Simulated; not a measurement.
# In2Li4Au2, PBE: a self-consistent calculation at fixed positions

Program: an electronic-structure code (development build), plane waves with its own PAW datasets. The cell is disordered. It was generated, and needn't be a real material.

## Input

Lengths are in Å, energies in eV and positions fractional. Keys for the starting density, mixing and convergence are left out.

```yaml
crystal:
  lattice:
    - [6.125781, -1.47236, -0.414204]
    - [0.302725, 4.07135, 0.753011]
    - [0.545854, 0.150738, 5.864938]
  atoms:
    - { symbol: In, position: [0.695986, 0.883262, 0.570667] }
    - { symbol: In, position: [0.712366, 0.003681, 0.084656] }
    - { symbol: Li, position: [0.364468, 0.616836, 0.34407] }
    - { symbol: Li, position: [0.994522, 0.592219, 0.046921] }
    - { symbol: Au, position: [0.00965, 0.393611, 0.645685] }
    - { symbol: Au, position: [0.08759, 0.040688, 0.321006] }
    - { symbol: Li, position: [0.279004, 0.956198, 0.724158] }
    - { symbol: Li, position: [0.467071, 0.477187, 0.947812] }
kpoints:
  mp_grid: { grid: [3, 5, 3], shift: [0.0, 0.5, 0.0] }
magnetization:
  spin_polarized: false
scf:
  occupations: { method: fermi_dirac }
  lower_state_search: "off"
hamiltonian:
  pseudopotentials: { kind: paw }
  xc: pbe
basis:
  ecutwfc: 420
```

## Result

- Free energy: -38314.6477 eV per cell, -4789.3310 eV per atom (its zero depends on the PAW datasets)
- Energy extrapolated to zero smearing: -38314.6069 eV per cell
- Valence electrons: 76
- k-points at the start of the run: 23
- Spin: not polarised

Electrons near each atom are the smooth valence density's integral over a sphere (radii in Å: In 1.40, Li 1.40, Au 1.40). The spheres may overlap, only waves up to 11 Å⁻¹ are summed, and the values aren't ionic charges.

| Atom | Electrons |
|---|---|
| In 1 | 11.53 |
| In 2 | 11.55 |
| Li 3 | 2.83 |
| Li 4 | 2.84 |
| Au 5 | 17.86 |
| Au 6 | 17.91 |
| Li 7 | 2.75 |
| Li 8 | 2.72 |

Long-wave Fourier components of the smooth valence density, as its integral over the cell times exp(-iG·r), in electrons:

| h k l | d, Å | Re | Im |
|---|---|---|---|
| 1 0 0 | 6.212 | 22.7 | 6.68 |
| 0 0 1 | 5.748 | -14.7 | -2.21 |
| 1 0 1 | 4.344 | -17.2 | 4.39 |
| 1 0 -1 | 4.105 | -7.85 | 5.06 |
| 0 1 0 | 3.992 | 15.3 | -3.57 |
| 0 1 1 | 3.677 | 1.45 | -18.0 |
| 1 -1 0 | 3.668 | 3.38 | 21.0 |
| 1 -1 -1 | 3.358 | 2.76 | 10.5 |
| 1 1 0 | 3.116 | -7.92 | -4.51 |
| 2 0 0 | 3.106 | 6.13 | -17.3 |
| 1 1 1 | 3.001 | 7.92 | -4.81 |
| 0 1 -1 | 2.987 | -2.27 | 17.0 |
| 1 -1 1 | 2.881 | -8.73 | -18.8 |
| 0 0 2 | 2.874 | -1.37 | -12.9 |

This state isn't known to be the ground state.
